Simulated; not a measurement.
# C2Ti6, PBE: a self-consistent calculation at fixed positions

Program: an electronic-structure code (development build), plane waves with its own PAW datasets. The system is an isolated atom, molecule or cluster in a periodic box.

## Input

Lengths are in Å, energies in eV and positions fractional. Keys for the starting density, mixing and convergence are left out.

```yaml
crystal:
  lattice:
    - [12.886963, 0.0, 0.0]
    - [0.0, 14.27867, 0.0]
    - [0.0, 0.0, 13.651298]
  atoms:
    - { symbol: C, position: [0.501821527, 0.548557392, 0.497707239] }
    - { symbol: Ti, position: [0.614159419, 0.644948289, 0.476058879], spin: 1 }
    - { symbol: Ti, position: [0.385840581, 0.455095056, 0.523361327], spin: 1 }
    - { symbol: Ti, position: [0.445304217, 0.578937483, 0.364237403], spin: 1 }
    - { symbol: Ti, position: [0.590821253, 0.446214412, 0.438400727], spin: 1 }
    - { symbol: Ti, position: [0.565695769, 0.518336893, 0.635762597], spin: 1 }
    - { symbol: Ti, position: [0.412315762, 0.651766364, 0.561699388], spin: 1 }
    - { symbol: C, position: [0.473606097, 0.348233636, 0.456859473] }
kpoints:
  mp_grid: { grid: [1, 1, 1], shift: [0.0, 0.0, 0.0] }
magnetization:
  spin_polarized: true
scf:
  occupations: { method: fermi_dirac }
hamiltonian:
  pseudopotentials: { kind: paw }
  xc: pbe
basis:
  ecutwfc: 420
```

## Result

- Free energy: -15484.5432 eV per cell, -1935.5679 eV per atom (its zero depends on the PAW datasets)
- Energy extrapolated to zero smearing: -15484.3837 eV per cell
- Valence electrons: 80
- k-points at the start of the run: 1
- Spin: collinear
- Total spin moment of the cell: about 0.5 μB

Electrons near each atom are the smooth valence density's integral over a sphere (radii in Å: C 1.06, Ti 1.40). The spheres may overlap, only waves up to 11 Å⁻¹ are summed, and the values aren't ionic charges. The spin moments are the program's own, from other spheres that don't overlap.

| Atom | Electrons | Spin moment, μB |
|---|---|---|
| C 1 | 4.18 | -0.01 |
| Ti 2 | 10.85 | 0.29 |
| Ti 3 | 11.01 | -0.27 |
| Ti 4 | 10.86 | 0.56 |
| Ti 5 | 11.05 | 0.00 |
| Ti 6 | 10.76 | -0.74 |
| Ti 7 | 10.79 | 0.48 |
| C 8 | 3.40 | 0.04 |

Long-wave Fourier components of the smooth valence density, as its integral over the cell times exp(-iG·r), in electrons:

| h k l | d, Å | Re | Im |
|---|---|---|---|
| 0 1 0 | 14.279 | -63.9 | 16.3 |
| 0 0 1 | 13.651 | -67.7 | -1.21 |
| 1 0 0 | 12.887 | -66.6 | 0.29 |
| 0 1 1 | 9.867 | 52.5 | -12.5 |
| 0 1 -1 | 9.867 | 54.4 | -13.9 |
| 1 1 0 | 9.567 | 52.9 | -13.7 |
| 1 -1 0 | 9.567 | 53.8 | 12.6 |
| 1 0 1 | 9.371 | 56.1 | 1.28 |
| 1 0 -1 | 9.371 | 55.7 | -1.37 |
| 1 1 1 | 7.835 | -41.7 | 9.86 |
| 1 1 -1 | 7.835 | -44.6 | 11.3 |
| 1 -1 1 | 7.835 | -45.4 | -11.3 |
| 1 -1 -1 | 7.835 | -45.3 | -9.52 |
| 0 2 0 | 7.139 | 29.5 | -18.5 |

This state isn't known to be the ground state.
